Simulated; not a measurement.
# Cu8Si8Sm8, LDA: a self-consistent calculation at fixed positions

Program: an electronic-structure code (development build), plane waves with its own PAW datasets. The cell is a crystal's, with a point defect. It was generated, and needn't be a real material.

## Input

Lengths are in Å, energies in eV and positions fractional. Keys for the starting density, mixing and convergence are left out.

```yaml
crystal:
  lattice:
    - [6.401589, 3.704954, 0.008208]
    - [-4.225718, 7.337148, -0.019225]
    - [0.016328, -0.010913, 7.745485]
  atoms:
    - { symbol: Cu, position: [0.170874, 0.256891, 0.246746] }
    - { symbol: Cu, position: [0.16716, 0.758769, 0.247454] }
    - { symbol: Si, position: [0.667818, 0.996653, 0.24018] }
    - { symbol: Cu, position: [0.659614, 0.507182, 0.256596] }
    - { symbol: Cu, position: [0.337054, 0.010935, 0.743486] }
    - { symbol: Cu, position: [0.331989, 0.500307, 0.755361] }
    - { symbol: Cu, position: [0.830243, 0.253771, 0.752354] }
    - { symbol: Cu, position: [0.825738, 0.737638, 0.756187] }
    - { symbol: Si, position: [0.163899, 0.25337, 0.741448] }
    - { symbol: Si, position: [0.173104, 0.75553, 0.755898] }
    - { symbol: Si, position: [0.672497, 0.003118, 0.745721] }
    - { symbol: Si, position: [0.683475, 0.503577, 0.741114] }
    - { symbol: Si, position: [0.332018, 0.989934, 0.239629] }
    - { symbol: Cu, position: [0.319405, 0.503258, 0.238084] }
    - { symbol: Si, position: [0.834055, 0.251517, 0.241375] }
    - { symbol: Si, position: [0.827198, 0.751669, 0.240694] }
    - { symbol: Sm, position: [0.011953, 0.010687, 0.994299] }
    - { symbol: Sm, position: [0.005093, 0.504041, 0.003546] }
    - { symbol: Sm, position: [0.506012, 0.253556, 0.992434] }
    - { symbol: Sm, position: [0.509539, 0.74692, 0.997072] }
    - { symbol: Sm, position: [0.995626, 0.00416, 0.496609] }
    - { symbol: Sm, position: [0.999818, 0.500622, 0.498119] }
    - { symbol: Sm, position: [0.497526, 0.249366, 0.494605] }
    - { symbol: Sm, position: [0.482188, 0.744936, 0.508979] }
kpoints:
  mp_grid: { grid: [3, 2, 3], shift: [0.5, 0.0, 0.5] }
magnetization:
  spin_polarized: false
scf:
  occupations: { method: fermi_dirac, width: 0.0397 }
  lower_state_search: "off"
hamiltonian:
  pseudopotentials: { kind: paw }
  xc: lda
basis:
  ecutwfc: 420
```

## Result

- Free energy: -121677.1750 eV per cell, -5069.8823 eV per atom (its zero depends on the PAW datasets)
- Energy extrapolated to zero smearing: -121676.2103 eV per cell
- Valence electrons: 312
- k-points at the start of the run: 10
- Spin: not polarised

Electrons near each atom are the smooth valence density's integral over a sphere (radii in Å: Cu 1.40, Si 1.40, Sm 1.40). The spheres may overlap, only waves up to 11 Å⁻¹ are summed, and the values aren't ionic charges.

| Atom | Electrons |
|---|---|
| Cu 1 | 18.59 |
| Cu 2 | 18.66 |
| Si 3 | 3.40 |
| Cu 4 | 18.59 |
| Cu 5 | 18.65 |
| Cu 6 | 18.63 |
| Cu 7 | 18.70 |
| Cu 8 | 18.69 |
| Si 9 | 3.37 |
| Si 10 | 3.34 |
| Si 11 | 3.33 |
| Si 12 | 3.45 |
| Si 13 | 3.39 |
| Cu 14 | 18.60 |
| Si 15 | 3.35 |
| Si 16 | 3.40 |
| Sm 17 | 13.72 |
| Sm 18 | 13.71 |
| Sm 19 | 13.70 |
| Sm 20 | 13.72 |
| Sm 21 | 13.68 |
| Sm 22 | 13.70 |
| Sm 23 | 13.69 |
| Sm 24 | 13.70 |

Long-wave Fourier components of the smooth valence density, as the integral over the cell of the density times exp(-iG·r), in electrons:

| h k l | d, Å | Re | Im |
|---|---|---|---|
| 0 1 0 | 8.467 | -32.3 | -0.71 |
| 0 0 1 | 7.745 | 2.60 | 1.06 |
| 1 0 0 | 7.396 | -0.68 | -27.6 |
| 0 1 -1 | 5.728 | -3.53 | -27.4 |
| 0 1 1 | 5.702 | 0.14 | 28.3 |
| 1 1 0 | 5.576 | 12.8 | -1.82 |
| 1 -1 0 | 5.564 | 14.2 | 0.57 |
| 1 0 1 | 5.355 | -26.8 | -2.72 |
| 1 0 -1 | 5.343 | 28.0 | 2.34 |
| 1 -1 1 | 4.529 | 4.24 | -12.1 |
| 1 1 -1 | 4.528 | -3.46 | 17.0 |
| 1 1 1 | 4.523 | 1.67 | -13.3 |
| 1 -1 -1 | 4.509 | 0.41 | 16.1 |
| 0 2 0 | 4.234 | -0.04 | -6.03 |

This state isn't known to be the ground state. Spin polarisation was switched off, and a magnetic state may lie much lower.
